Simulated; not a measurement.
# Pd8S8, r2SCAN: a self-consistent calculation at fixed positions

Program: an electronic-structure code (development build), plane waves with its own PAW datasets. The cell matches entry 9008964 of the Crystallography Open Database, at 1.000 times its volume per atom.

## Input

Lengths are in Å, energies in eV and positions fractional. Keys for the starting density, mixing and convergence are left out.

```yaml
crystal:
  lattice:
    - [6.71924577, 0.0, 0.0]
    - [0.0, 6.71924577, 0.0]
    - [0.0, 0.0, 6.89922557]
  atoms:
    - { symbol: Pd, position: [0.0, 0.0, 0.25] }
    - { symbol: Pd, position: [0.0, 0.0, 0.75] }
    - { symbol: Pd, position: [0.0, 0.5, 0.0] }
    - { symbol: Pd, position: [0.5, 0.0, 0.5] }
    - { symbol: Pd, position: [0.455, 0.235, 0.5] }
    - { symbol: Pd, position: [0.765, 0.455, 0.0] }
    - { symbol: Pd, position: [0.545, 0.765, 0.5] }
    - { symbol: Pd, position: [0.235, 0.545, 0.0] }
    - { symbol: S, position: [0.2, 0.325, 0.23] }
    - { symbol: S, position: [0.675, 0.2, 0.73] }
    - { symbol: S, position: [0.8, 0.675, 0.23] }
    - { symbol: S, position: [0.325, 0.8, 0.73] }
    - { symbol: S, position: [0.8, 0.675, 0.77] }
    - { symbol: S, position: [0.325, 0.8, 0.27] }
    - { symbol: S, position: [0.2, 0.325, 0.77] }
    - { symbol: S, position: [0.675, 0.2, 0.27] }
kpoints:
  mp_grid: { grid: [3, 3, 3], shift: [0.5, 0.5, 0.0] }
magnetization:
  spin_polarized: false
scf:
  occupations: { method: gaussian, width: 0.1221 }
  lower_state_search: "off"
hamiltonian:
  pseudopotentials: { kind: paw }
  xc: r2scan
basis:
  ecutwfc: 500
```

## Result

- Free energy: -63060.3894 eV per cell, -3941.2743 eV per atom (its zero depends on the PAW datasets)
- Energy extrapolated to zero smearing: -63060.3302 eV per cell
- Valence electrons: 192
- k-points at the start of the run: 6
- Spin: not polarised

Electrons near each atom are the smooth valence density's integral over a sphere (radii in Å: Pd 1.40, S 1.32). The spheres may overlap, only waves up to 11 Å⁻¹ are summed, and the values aren't ionic charges.

| Atom | Electrons |
|---|---|
| Pd 1 | 17.05 |
| Pd 2 | 17.05 |
| Pd 3 | 24.56 |
| Pd 4 | 24.56 |
| Pd 5 | 20.97 |
| Pd 6 | 20.97 |
| Pd 7 | 20.97 |
| Pd 8 | 20.97 |
| S 9 | 5.51 |
| S 10 | 5.51 |
| S 11 | 5.51 |
| S 12 | 5.51 |
| S 13 | 5.51 |
| S 14 | 5.51 |
| S 15 | 5.51 |
| S 16 | 5.51 |

Long-wave Fourier components of the smooth valence density, as its integral over the cell times exp(-iG·r), in electrons:

| h k l | d, Å | Re | Im |
|---|---|---|---|
| 0 1 0 | 6.719 | 1.69 | 0.00 |
| 1 0 0 | 6.719 | 1.69 | 0.00 |
| 0 1 1 | 4.814 | -62.3 | 0.00 |
| 0 1 -1 | 4.814 | -62.3 | 0.00 |
| 1 0 1 | 4.814 | 62.3 | 0.00 |
| 1 0 -1 | 4.814 | 62.3 | 0.00 |
| 1 1 0 | 4.751 | -10.2 | 0.00 |
| 1 -1 0 | 4.751 | -10.2 | 0.00 |
| 1 1 1 | 3.913 | 11.7 | 0.00 |
| 1 1 -1 | 3.913 | 11.7 | 0.00 |
| 1 -1 1 | 3.913 | -11.7 | 0.00 |
| 1 -1 -1 | 3.913 | -11.7 | 0.00 |
| 0 0 2 | 3.450 | 25.8 | 0.00 |
| 0 2 0 | 3.360 | 29.5 | 0.00 |

This state isn't known to be the ground state.
